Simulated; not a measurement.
# Nb2Ru4, r2SCAN0: a self-consistent calculation at fixed positions

Program: an electronic-structure code (development build), plane waves with its own PAW datasets. The cell is a known structure type with other elements put in, then strained and with its atoms displaced. It was generated, and needn't be a real material.

## Input

Lengths are in Å, energies in eV and positions fractional. Keys for the starting density, mixing and convergence are left out.

```yaml
crystal:
  lattice:
    - [0.032708, 3.484352, 3.383817]
    - [3.456079, 0.03592, 3.380606]
    - [3.51897, 3.544031, -0.02697]
  atoms:
    - { symbol: Nb, position: [0.02346, 0.007296, 0.992175] }
    - { symbol: Nb, position: [0.24355, 0.266857, 0.23136] }
    - { symbol: Ru, position: [0.622658, 0.625037, 0.628885] }
    - { symbol: Ru, position: [0.094693, 0.621153, 0.64743] }
    - { symbol: Ru, position: [0.611715, 0.656747, 0.100855] }
    - { symbol: Ru, position: [0.602604, 0.118555, 0.632595] }
kpoints:
  mp_grid: { grid: [3, 3, 3], shift: [0, 0, 0] }
magnetization:
  spin_polarized: false
scf:
  occupations: { method: fermi_dirac }
hamiltonian:
  pseudopotentials: { kind: paw }
  xc: r2scan0
basis:
  ecutwfc: 500
```

## Result

The hybrid ran on the mesh above. Its free energy and density were then corrected to a 5×5×5 mesh, by adding the change that an r2SCAN run showed between the two meshes.

- Free energy: -32679.8908 eV per cell, -5446.6485 eV per atom (its zero depends on the PAW datasets)
- Valence electrons: 90
- k-points at the start of the run: 14
- Spin: not polarised

Electrons near each atom are the smooth valence density's integral over a sphere (radii in Å: Nb 1.40, Ru 1.40). The spheres may overlap, only waves up to 11 Å⁻¹ are summed, and the values aren't ionic charges.

| Atom | Electrons |
|---|---|
| Nb 1 | 11.52 |
| Nb 2 | 11.43 |
| Ru 3 | 16.04 |
| Ru 4 | 16.12 |
| Ru 5 | 16.12 |
| Ru 6 | 16.13 |

Long-wave Fourier components of the smooth valence density, as its integral over the cell times exp(-iG·r), in electrons:

| h k l | d, Å | Re | Im |
|---|---|---|---|
| 0 0 1 | 4.045 | -3.94 | 11.7 |
| 1 1 1 | 4.002 | -6.34 | -11.4 |
| 1 0 0 | 3.954 | -8.23 | 6.35 |
| 0 1 0 | 3.949 | -7.00 | 9.32 |
| 1 0 1 | 3.495 | -2.15 | -2.30 |
| 0 1 1 | 3.470 | -0.95 | 0.00 |
| 1 1 0 | 3.396 | -5.46 | -1.37 |
| 1 1 2 | 2.497 | 10.6 | -0.70 |
| 0 1 -1 | 2.444 | 10.4 | 1.84 |
| 1 0 -1 | 2.438 | 10.3 | -1.67 |
| 1 -1 0 | 2.429 | 9.82 | 0.43 |
| 2 1 1 | 2.427 | 9.74 | -0.07 |
| 1 2 1 | 2.417 | 9.88 | -3.01 |
| 1 0 2 | 2.122 | 9.44 | 14.5 |

This state isn't known to be the ground state.
